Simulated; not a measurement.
# LaSb, a composed functional: a self-consistent calculation at fixed positions

Program: an electronic-structure code (development build), plane waves with its own PAW datasets. The cell matches entry 9008661 of the Crystallography Open Database, at 1.018 times its volume per atom.

## Input

Lengths are in Å, energies in eV and positions fractional. Keys for the starting density, mixing and convergence are left out.

```yaml
crystal:
  lattice:
    - [0.0, 3.256274, 3.256274]
    - [3.256274, 0.0, 3.256274]
    - [3.256274, 3.256274, 0.0]
  atoms:
    - { symbol: La, position: [0.0, 0.0, 0.0] }
    - { symbol: Sb, position: [0.5, 0.5, 0.5] }
kpoints:
  mp_grid: { grid: [3, 3, 3], shift: [0, 0, 0] }
magnetization:
  spin_polarized: false
scf:
  occupations: { method: fermi_dirac }
hamiltonian:
  pseudopotentials: { kind: paw }
  xc:
    exchange: pbe
    correlation: pbe
    exx: [{ coeff: 0.271, omega: 1.072 }, { coeff: 0.132 }]
basis:
  ecutwfc: 420
```

## Result

The hybrid ran on the mesh above. Its free energy and density were then corrected to a 5×5×5 mesh, by adding the change that a PBE run showed between the two meshes.

- Free energy: -12745.2137 eV per cell, -6372.6068 eV per atom (its zero depends on the PAW datasets)
- Valence electrons: 26
- k-points at the start of the run: 4
- Spin: not polarised

Electrons near each atom are the smooth valence density's integral over a sphere (radii in Å: La 1.40, Sb 1.40). The spheres may overlap, only waves up to 11 Å⁻¹ are summed, and the values aren't ionic charges.

| Atom | Electrons |
|---|---|
| La 1 | 8.11 |
| Sb 2 | 13.25 |

Long-wave Fourier components of the smooth valence density, as its integral over the cell times exp(-iG·r), in electrons:

| h k l | d, Å | Re | Im |
|---|---|---|---|
| 0 0 1 | 3.760 | -5.12 | 0.00 |
| 0 1 0 | 3.760 | -5.12 | 0.00 |
| 1 0 0 | 3.760 | -5.12 | 0.00 |
| 1 1 1 | 3.760 | -5.12 | 0.00 |
| 0 1 1 | 3.256 | 14.0 | 0.00 |
| 1 0 1 | 3.256 | 14.0 | 0.00 |
| 1 1 0 | 3.256 | 14.0 | 0.00 |
| 0 1 -1 | 2.303 | 9.08 | 0.00 |
| 1 0 -1 | 2.303 | 9.08 | 0.00 |
| 1 1 2 | 2.303 | 9.08 | 0.00 |
| 1 2 1 | 2.303 | 9.08 | 0.00 |
| 1 -1 0 | 2.303 | 9.08 | 0.00 |
| 2 1 1 | 2.303 | 9.08 | 0.00 |
| 0 1 2 | 1.964 | -4.30 | 0.00 |

This state isn't known to be the ground state.
